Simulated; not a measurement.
# AmSb, PBEsol +U with spin-orbit coupling: a self-consistent calculation at fixed positions

Program: an electronic-structure code (development build), plane waves with its own PAW datasets. The cell is a known structure type with other elements put in, at an estimated volume, with no exact symmetry. It was generated, and needn't be a real material.

## Input

Lengths are in Å, energies in eV and positions fractional. Keys for the starting density, mixing and convergence are left out.

```yaml
crystal:
  lattice:
    - [0.0, 3.12869211, 3.12869211]
    - [3.12869211, 0.0, 3.12869211]
    - [3.12869211, 3.12869211, 0.0]
  atoms:
    - { symbol: Am, position: [0.009509335, 0.002087408, 0.979938754] }
    - { symbol: Sb, position: [0.528538278, 0.467415786, 0.484619734] }
kpoints:
  mp_grid: { grid: [5, 5, 5], shift: [0.0, 0.0, 0.0] }
magnetization:
  noncollinear: true
  spin_orbit: true
scf:
  occupations: { method: fermi_dirac }
hamiltonian:
  pseudopotentials: { kind: paw_fr }
  xc: pbesol
  hubbard:
    projectors: all-electron-ortho-atomic
    sites: [{ species: Am, l: f, u_eff: 2.58 }]
basis:
  ecutwfc: 420
```

## Result

- Free energy: -21930.9445 eV per cell, -10965.4722 eV per atom (its zero depends on the PAW datasets)
- Energy extrapolated to zero smearing: -21930.9346 eV per cell
- Valence electrons: 32
- k-points at the start of the run: 63
- Spin: spinor wavefunctions, with every site's spin moment under 0.01 μB

Electrons near each atom are the smooth valence density's integral over a sphere (radii in Å: Am 1.40, Sb 1.40). The spheres may overlap, only waves up to 11 Å⁻¹ are summed, and the values aren't ionic charges.

| Atom | Electrons |
|---|---|
| Am 1 | 14.21 |
| Sb 2 | 13.32 |

Eigenvalues of the Hubbard occupation matrices (spin and orbital together):

- Am 1 5f: 0.01 0.01 0.03 0.03 0.03 0.03 0.04 0.04 0.99 0.99 0.99 0.99 0.99 0.99

Long-wave Fourier components of the smooth valence density, as the integral over the cell of the density times exp(-iG·r), in electrons:

| h k l | d, Å | Re | Im |
|---|---|---|---|
| 0 0 1 | 3.613 | -0.09 | 0.29 |
| 0 1 0 | 3.613 | 0.15 | -2.24 |
| 1 0 0 | 3.613 | 0.09 | 1.23 |
| 1 1 1 | 3.613 | 0.00 | -0.71 |
| 0 1 1 | 3.129 | 17.6 | 3.74 |
| 1 0 1 | 3.129 | 18.0 | -0.18 |
| 1 1 0 | 3.129 | 18.1 | -0.41 |
| 0 1 -1 | 2.212 | 12.0 | -0.07 |
| 1 0 -1 | 2.212 | 11.8 | -2.81 |
| 1 1 2 | 2.212 | 11.9 | 2.41 |
| 1 2 1 | 2.212 | 11.8 | 2.32 |
| 1 -1 0 | 2.212 | 11.6 | -2.71 |
| 2 1 1 | 2.212 | 12.1 | -0.41 |
| 0 1 2 | 1.887 | -0.97 | -1.10 |

A later search on this cell and these settings reached a state 781 meV per atom lower, so the state above isn't the ground state. An open f shell has many self-consistent states, and a run often ends in a higher one.
